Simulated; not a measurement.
# NaC2H6, B3LYP: a self-consistent calculation at fixed positions

Program: an electronic-structure code (development build), plane waves with its own PAW datasets. The system is an isolated atom, molecule or cluster in a periodic box.

## Input

Lengths are in Å, energies in eV and positions fractional. Keys for the starting density, mixing and convergence are left out.

```yaml
crystal:
  lattice:
    - [13.229009, 0.0, 0.0]
    - [0.0, 15.29469, 0.0]
    - [0.0, 0.0, 11.776928]
  atoms:
    - { symbol: Na, position: [0.500459409, 0.497109423, 0.480520493] }
    - { symbol: C, position: [0.433458307, 0.645960293, 0.504375402] }
    - { symbol: H, position: [0.483205201, 0.689310985, 0.462964632] }
    - { symbol: H, position: [0.359202422, 0.647218339, 0.464281906] }
    - { symbol: H, position: [0.432557108, 0.658214438, 0.596508347] }
    - { symbol: C, position: [0.574126344, 0.351549475, 0.454111258] }
    - { symbol: H, position: [0.640797578, 0.35075992, 0.403491653] }
    - { symbol: H, position: [0.589139445, 0.317514897, 0.533762235] }
    - { symbol: H, position: [0.516246728, 0.310689015, 0.408188511] }
kpoints:
  mp_grid: { grid: [1, 1, 1], shift: [0, 0, 0] }
magnetization:
  spin_polarized: false
scf:
  occupations: { method: gaussian, width: 0.0101 }
hamiltonian:
  pseudopotentials: { kind: paw }
  xc: b3lyp
total_charge: 1
basis:
  ecutwfc: 420
```

## Result

- Free energy: -2082.2453 eV per cell, -231.3606 eV per atom (its zero depends on the PAW datasets)
- Valence electrons: 22
- k-points at the start of the run: 1
- Spin: not polarised

Electrons near each atom are the smooth valence density's integral over a sphere (radii in Å: Na 1.40, C 1.06, H 0.66). The spheres may overlap, only waves up to 11 Å⁻¹ are summed, and the values aren't ionic charges.

| Atom | Electrons |
|---|---|
| Na 1 | 8.21 |
| C 2 | 4.20 |
| H 3 | 0.91 |
| H 4 | 0.86 |
| H 5 | 0.84 |
| C 6 | 4.17 |
| H 7 | 0.89 |
| H 8 | 0.86 |
| H 9 | 0.82 |

Long-wave Fourier components of the smooth valence density, as its integral over the cell times exp(-iG·r), in electrons:

| h k l | d, Å | Re | Im |
|---|---|---|---|
| 0 1 0 | 15.295 | -15.7 | -0.31 |
| 1 0 0 | 13.229 | -19.9 | 0.32 |
| 0 0 1 | 11.777 | -20.7 | -2.72 |
| 1 1 0 | 10.006 | 19.1 | 0.06 |
| 1 -1 0 | 10.006 | 9.91 | -0.28 |
| 0 1 1 | 9.331 | 13.2 | 1.97 |
| 0 1 -1 | 9.331 | 16.7 | -1.85 |
| 1 0 1 | 8.796 | 19.7 | 2.21 |
| 1 0 -1 | 8.796 | 17.9 | -2.56 |
| 0 2 0 | 7.647 | 3.44 | 0.17 |
| 1 1 1 | 7.625 | -17.1 | -2.23 |
| 1 1 -1 | 7.625 | -19.0 | 2.34 |
| 1 -1 1 | 7.625 | -11.6 | -1.12 |
| 1 -1 -1 | 7.625 | -7.58 | 1.13 |

This state isn't known to be the ground state.
